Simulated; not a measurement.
# F6AuMn, r2SCAN: a self-consistent calculation at fixed positions

Program: an electronic-structure code (development build), plane waves with its own PAW datasets. The cell is a known structure type with other elements put in, at an estimated volume. It was generated, and needn't be a real material.

## Input

Lengths are in Å, energies in eV and positions fractional. Keys for the starting density, mixing and convergence are left out.

```yaml
crystal:
  lattice:
    - [5.09232655, 0.0, 0.0]
    - [-2.54616278, 4.41008503, 0.0]
    - [0.0, -2.94005339, 4.74549754]
  atoms:
    - { symbol: F, position: [0.239, 0.888, 0.76] }
    - { symbol: F, position: [0.872, 0.111, 0.76] }
    - { symbol: F, position: [0.649, 0.521, 0.76] }
    - { symbol: F, position: [0.761, 0.112, 0.24] }
    - { symbol: F, position: [0.128, 0.889, 0.24] }
    - { symbol: F, position: [0.351, 0.479, 0.24] }
    - { symbol: Au, position: [0.0, 0.0, 0.0] }
    - { symbol: Mn, position: [0.5, 0.0, 0.5] }
kpoints:
  mp_grid: { grid: [4, 5, 4], shift: [0.5, 0.0, 0.5] }
magnetization:
  spin_polarized: true
scf:
  occupations: { method: fermi_dirac }
hamiltonian:
  pseudopotentials: { kind: paw }
  xc: r2scan
basis:
  ecutwfc: 500
```

## Result

- Free energy: -21921.8321 eV per cell, -2740.2290 eV per atom (its zero depends on the PAW datasets)
- Energy extrapolated to zero smearing: -21921.7745 eV per cell
- Valence electrons: 76
- k-points at the start of the run: 40
- Spin: collinear
- Total spin moment of the cell: about 4.0 μB

Electrons near each atom are the smooth valence density's integral over a sphere (radii in Å: F 0.96, Au 1.40, Mn 1.40). The spheres may overlap, only waves up to 11 Å⁻¹ are summed, and the values aren't ionic charges. The spin moments are the program's own, from other spheres that don't overlap.

| Atom | Electrons | Spin moment, μB |
|---|---|---|
| F 1 | 6.79 | -0.02 |
| F 2 | 6.79 | -0.02 |
| F 3 | 6.79 | -0.02 |
| F 4 | 6.79 | -0.02 |
| F 5 | 6.79 | -0.02 |
| F 6 | 6.79 | -0.02 |
| Au 7 | 18.94 | -0.32 |
| Mn 8 | 14.26 | 3.98 |

Long-wave Fourier components of the smooth valence density, as its integral over the cell times exp(-iG·r), in electrons:

| h k l | d, Å | Re | Im |
|---|---|---|---|
| 0 0 1 | 4.745 | 5.04 | 0.00 |
| 0 1 -1 | 4.213 | 4.42 | 0.00 |
| 1 0 0 | 4.213 | 4.42 | 0.00 |
| 1 -1 0 | 4.213 | 4.42 | 0.00 |
| 0 1 0 | 3.749 | 31.1 | 0.00 |
| 1 0 -1 | 3.749 | 31.1 | 0.00 |
| 1 -1 1 | 3.749 | 31.1 | 0.00 |
| 0 1 -2 | 2.770 | 15.0 | 0.00 |
| 1 0 1 | 2.770 | 15.0 | 0.00 |
| 1 -1 -1 | 2.770 | 15.0 | 0.00 |
| 1 1 -1 | 2.546 | 5.79 | 0.00 |
| 1 -2 1 | 2.546 | 5.79 | 0.00 |
| 2 -1 0 | 2.546 | 5.80 | 0.00 |
| 0 1 1 | 2.392 | -0.70 | 0.00 |

This state isn't known to be the ground state.
